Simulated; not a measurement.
# Zn2Te2N4H8F8Ag2Na2, PBE: a self-consistent calculation at fixed positions

Program: an electronic-structure code (development build), plane waves with its own PAW datasets. The cell is a stack of two films. It was generated, and needn't be a real material.

## Input

Lengths are in Å, energies in eV and positions fractional. Keys for the starting density, mixing and convergence are left out.

```yaml
crystal:
  lattice:
    - [6.924265, -0.045781, 0.114044]
    - [-0.053261, 7.862078, -0.068582]
    - [0.13412, -0.069327, 8.138263]
  atoms:
    - { symbol: Zn, position: [0.678368, 0.932624, 0.363361] }
    - { symbol: Zn, position: [0.185621, 0.722719, 0.147965] }
    - { symbol: Te, position: [0.065054, 0.994421, 0.329206] }
    - { symbol: Te, position: [0.563172, 0.678832, 0.178989] }
    - { symbol: "N", position: [0.562933, 0.160303, 0.254196] }
    - { symbol: "N", position: [0.073909, 0.522641, 0.241764] }
    - { symbol: H, position: [0.4332, 0.138443, 0.246108] }
    - { symbol: H, position: [0.927013, 0.545673, 0.252346] }
    - { symbol: H, position: [0.597467, 0.260336, 0.341073] }
    - { symbol: H, position: [0.095981, 0.419836, 0.161424] }
    - { symbol: "N", position: [0.632726, 0.203777, 0.093077] }
    - { symbol: "N", position: [0.141176, 0.465048, 0.412956] }
    - { symbol: H, position: [0.762057, 0.173304, 0.105444] }
    - { symbol: H, position: [0.26589, 0.476895, 0.414132] }
    - { symbol: H, position: [0.606123, 0.33057, 0.098763] }
    - { symbol: H, position: [0.112565, 0.341493, 0.406415] }
    - { symbol: F, position: [0.235864, 0.203792, 0.844473] }
    - { symbol: F, position: [0.103924, 0.872344, 0.69532] }
    - { symbol: F, position: [0.999411, 0.206595, 0.56183] }
    - { symbol: F, position: [0.122951, 0.528855, 0.711079] }
    - { symbol: F, position: [0.792657, 0.02082, 0.896299] }
    - { symbol: F, position: [0.671979, 0.708875, 0.764568] }
    - { symbol: F, position: [0.791299, 0.368453, 0.906184] }
    - { symbol: F, position: [0.559351, 0.197323, 0.639769] }
    - { symbol: Ag, position: [0.287052, 0.19734, 0.602912] }
    - { symbol: Ag, position: [0.284117, 0.685488, 0.600633] }
    - { symbol: Na, position: [0.782441, 0.956843, 0.602046] }
    - { symbol: Na, position: [0.78612, 0.440594, 0.593539] }
kpoints:
  mp_grid: { grid: [3, 3, 3], shift: [0.0, 0.0, 0.0] }
magnetization:
  spin_polarized: false
scf:
  occupations: { method: fermi_dirac }
  lower_state_search: "off"
hamiltonian:
  pseudopotentials: { kind: paw }
  xc: pbe
basis:
  ecutwfc: 420
```

## Result

- Free energy: -46868.8159 eV per cell, -1673.8863 eV per atom (its zero depends on the PAW datasets)
- Energy extrapolated to zero smearing: -46868.5258 eV per cell
- Valence electrons: 196
- k-points at the start of the run: 14
- Spin: not polarised

Electrons near each atom are the smooth valence density's integral over a sphere (radii in Å: Zn 1.40, Te 1.40, N 1.02, H 0.66, F 0.96, Ag 1.40, Na 1.40). The spheres may overlap, only waves up to 11 Å⁻¹ are summed, and the values aren't ionic charges.

| Atom | Electrons |
|---|---|
| Zn 1 | 11.21 |
| Zn 2 | 11.31 |
| Te 3 | 14.04 |
| Te 4 | 14.04 |
| N 5 | 5.58 |
| N 6 | 5.37 |
| H 7 | 1.18 |
| H 8 | 0.92 |
| H 9 | 0.86 |
| H 10 | 0.91 |
| N 11 | 5.52 |
| N 12 | 5.51 |
| H 13 | 1.13 |
| H 14 | 1.32 |
| H 15 | 0.97 |
| H 16 | 1.03 |
| F 17 | 6.59 |
| F 18 | 6.60 |
| F 19 | 6.69 |
| F 20 | 6.68 |
| F 21 | 6.46 |
| F 22 | 6.54 |
| F 23 | 6.51 |
| F 24 | 6.68 |
| Ag 25 | 18.25 |
| Ag 26 | 18.14 |
| Na 27 | 8.52 |
| Na 28 | 8.16 |

Long-wave Fourier components of the smooth valence density, as its integral over the cell times exp(-iG·r), in electrons:

| h k l | d, Å | Re | Im |
|---|---|---|---|
| 0 0 1 | 8.134 | -42.2 | 9.35 |
| 0 1 0 | 7.861 | 12.3 | 2.26 |
| 1 0 0 | 6.921 | 6.61 | -12.3 |
| 0 1 -1 | 5.701 | -29.4 | 12.3 |
| 0 1 1 | 5.605 | 8.29 | 0.64 |
| 1 0 1 | 5.359 | -1.80 | 26.6 |
| 1 -1 0 | 5.228 | -4.00 | 15.3 |
| 1 0 -1 | 5.188 | -17.3 | 15.9 |
| 1 1 0 | 5.161 | 7.17 | 11.5 |
| 1 -1 1 | 4.472 | 1.57 | -3.58 |
| 1 1 1 | 4.385 | 9.17 | -14.7 |
| 1 1 -1 | 4.332 | 6.23 | 2.44 |
| 1 -1 -1 | 4.328 | -14.6 | -11.4 |
| 0 0 2 | 4.067 | -21.5 | -39.8 |

This state isn't known to be the ground state.
